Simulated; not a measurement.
# Ca2Se2O8, a composed functional: a self-consistent calculation at fixed positions

Program: an electronic-structure code (development build), plane waves with its own PAW datasets. The cell is a known structure type with other elements put in, at an estimated volume. It was generated, and needn't be a real material.

## Input

Lengths are in Å, energies in eV and positions fractional. Keys for the starting density, mixing and convergence are left out.

```yaml
crystal:
  lattice:
    - [-3.558262, 0.0, 3.20124]
    - [0.0, -7.107468, 0.0]
    - [3.558262, 0.0, 3.20124]
  atoms:
    - { symbol: Ca, position: [0.3434, 0.75, 0.3434] }
    - { symbol: Ca, position: [0.6566, 0.25, 0.6566] }
    - { symbol: Se, position: [0.1581, 0.25, 0.1581] }
    - { symbol: Se, position: [0.8419, 0.75, 0.8419] }
    - { symbol: O, position: [0.8539, 0.25, 0.1989] }
    - { symbol: O, position: [0.1989, 0.25, 0.8539] }
    - { symbol: O, position: [0.8011, 0.75, 0.1461] }
    - { symbol: O, position: [0.1461, 0.75, 0.8011] }
    - { symbol: O, position: [0.301, 0.4171, 0.301] }
    - { symbol: O, position: [0.301, 0.0829, 0.301] }
    - { symbol: O, position: [0.699, 0.5829, 0.699] }
    - { symbol: O, position: [0.699, 0.9171, 0.699] }
kpoints:
  mp_grid: { grid: [4, 3, 4], shift: [0.5, 0.0, 0.5] }
magnetization:
  spin_polarized: false
scf:
  occupations: { method: fermi_dirac, width: 0.0891 }
  lower_state_search: "off"
hamiltonian:
  pseudopotentials: { kind: paw }
  xc: { exchange: r2scan, correlation: pbe }
basis:
  ecutwfc: 500
```

## Result

- Free energy: -19144.0307 eV per cell, -1595.3359 eV per atom (its zero depends on the PAW datasets)
- Energy extrapolated to zero smearing: -19144.0307 eV per cell
- Valence electrons: 100
- k-points at the start of the run: 12
- Spin: not polarised

Electrons near each atom are the smooth valence density's integral over a sphere (radii in Å: Ca 1.40, Se 1.40, O 0.95). The spheres may overlap, only waves up to 11 Å⁻¹ are summed, and the values aren't ionic charges.

| Atom | Electrons |
|---|---|
| Ca 1 | 8.36 |
| Ca 2 | 8.36 |
| Se 3 | 21.32 |
| Se 4 | 21.32 |
| O 5 | 6.13 |
| O 6 | 6.13 |
| O 7 | 6.13 |
| O 8 | 6.13 |
| O 9 | 6.14 |
| O 10 | 6.14 |
| O 11 | 6.14 |
| O 12 | 6.14 |

Long-wave Fourier components of the smooth valence density, as the integral over the cell of the density times exp(-iG·r), in electrons:

| h k l | d, Å | Re | Im |
|---|---|---|---|
| 0 0 1 | 4.760 | 9.06 | 0.00 |
| 1 0 0 | 4.760 | 9.06 | 0.00 |
| 0 1 1 | 3.955 | -20.4 | 0.00 |
| 0 1 -1 | 3.955 | 20.4 | 0.00 |
| 1 1 0 | 3.955 | -20.4 | 0.00 |
| 1 -1 0 | 3.955 | 20.4 | 0.00 |
| 1 0 -1 | 3.558 | 44.3 | 0.00 |
| 0 2 0 | 3.554 | -45.3 | 0.00 |
| 1 0 1 | 3.201 | -10.6 | 0.00 |
| 1 1 1 | 2.919 | -29.4 | 0.00 |
| 1 -1 1 | 2.919 | 29.4 | 0.00 |
| 0 2 1 | 2.848 | -16.1 | 0.00 |
| 0 2 -1 | 2.848 | -16.1 | 0.00 |
| 1 2 0 | 2.848 | -16.1 | 0.00 |

This state isn't known to be the ground state.
